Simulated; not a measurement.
# Ni2S4, PBE0: a self-consistent calculation at fixed positions

Program: an electronic-structure code (development build), plane waves with its own PAW datasets. The cell is a known structure type with other elements put in, at an estimated volume. It was generated, and needn't be a real material.

## Input

Lengths are in Å, energies in eV and positions fractional. Keys for the starting density, mixing and convergence are left out.

```yaml
crystal:
  lattice:
    - [5.602495, 0.0, 0.0]
    - [0.0, 5.602495, 0.0]
    - [0.0, 0.0, 3.79669]
  atoms:
    - { symbol: Ni, position: [0.0, 0.0, 0.0], spin: 2.0 }
    - { symbol: Ni, position: [0.5, 0.5, 0.5], spin: 2.0 }
    - { symbol: S, position: [0.30346, 0.30346, 0.0], spin: 0.0 }
    - { symbol: S, position: [0.19654, 0.80346, 0.5], spin: 0.0 }
    - { symbol: S, position: [0.69654, 0.69654, 0.0], spin: 0.0 }
    - { symbol: S, position: [0.80346, 0.19654, 0.5], spin: 0.0 }
kpoints:
  mp_grid: { grid: [3, 3, 5], shift: [0, 0, 0] }
magnetization:
  spin_polarized: true
scf:
  occupations: { method: fermi_dirac, width: 0.0187 }
hamiltonian:
  pseudopotentials: { kind: paw }
  xc: pbe0
basis:
  ecutwfc: 420
```

## Result

- Free energy: -15285.5488 eV per cell, -2547.5915 eV per atom (its zero depends on the PAW datasets)
- Energy extrapolated to zero smearing: -15285.5478 eV per cell
- Valence electrons: 60
- k-points at the start of the run: 9
- Spin: collinear
- Total spin moment of the cell: about 0.0 μB

Electrons near each atom are the smooth valence density's integral over a sphere (radii in Å: Ni 1.38, S 1.32). The spheres may overlap, only waves up to 11 Å⁻¹ are summed, and the values aren't ionic charges. The spin moments are the program's own, from other spheres that don't overlap.

| Atom | Electrons | Spin moment, μB |
|---|---|---|
| Ni 1 | 17.36 | 1.39 |
| Ni 2 | 17.36 | 1.39 |
| S 3 | 5.09 | -0.51 |
| S 4 | 5.09 | -0.51 |
| S 5 | 5.09 | -0.51 |
| S 6 | 5.09 | -0.51 |

Long-wave Fourier components of the smooth valence density, as its integral over the cell times exp(-iG·r), in electrons:

| h k l | d, Å | Re | Im |
|---|---|---|---|
| 1 1 0 | 3.962 | 31.4 | 0.00 |
| 1 -1 0 | 3.962 | 31.4 | 0.00 |
| 0 1 1 | 3.143 | 23.9 | 0.00 |
| 0 1 -1 | 3.143 | 23.9 | 0.00 |
| 1 0 1 | 3.143 | 23.9 | 0.00 |
| 1 0 -1 | 3.143 | 23.9 | 0.00 |
| 0 2 0 | 2.801 | 19.1 | 0.00 |
| 2 0 0 | 2.801 | 19.1 | 0.00 |
| 1 1 1 | 2.741 | -7.57 | 0.00 |
| 1 1 -1 | 2.741 | -7.57 | 0.00 |
| 1 -1 1 | 2.741 | 7.57 | 0.00 |
| 1 -1 -1 | 2.741 | 7.57 | 0.00 |
| 1 2 0 | 2.506 | 4.10 | 0.00 |
| 1 -2 0 | 2.506 | -4.10 | 0.00 |

This state isn't known to be the ground state.
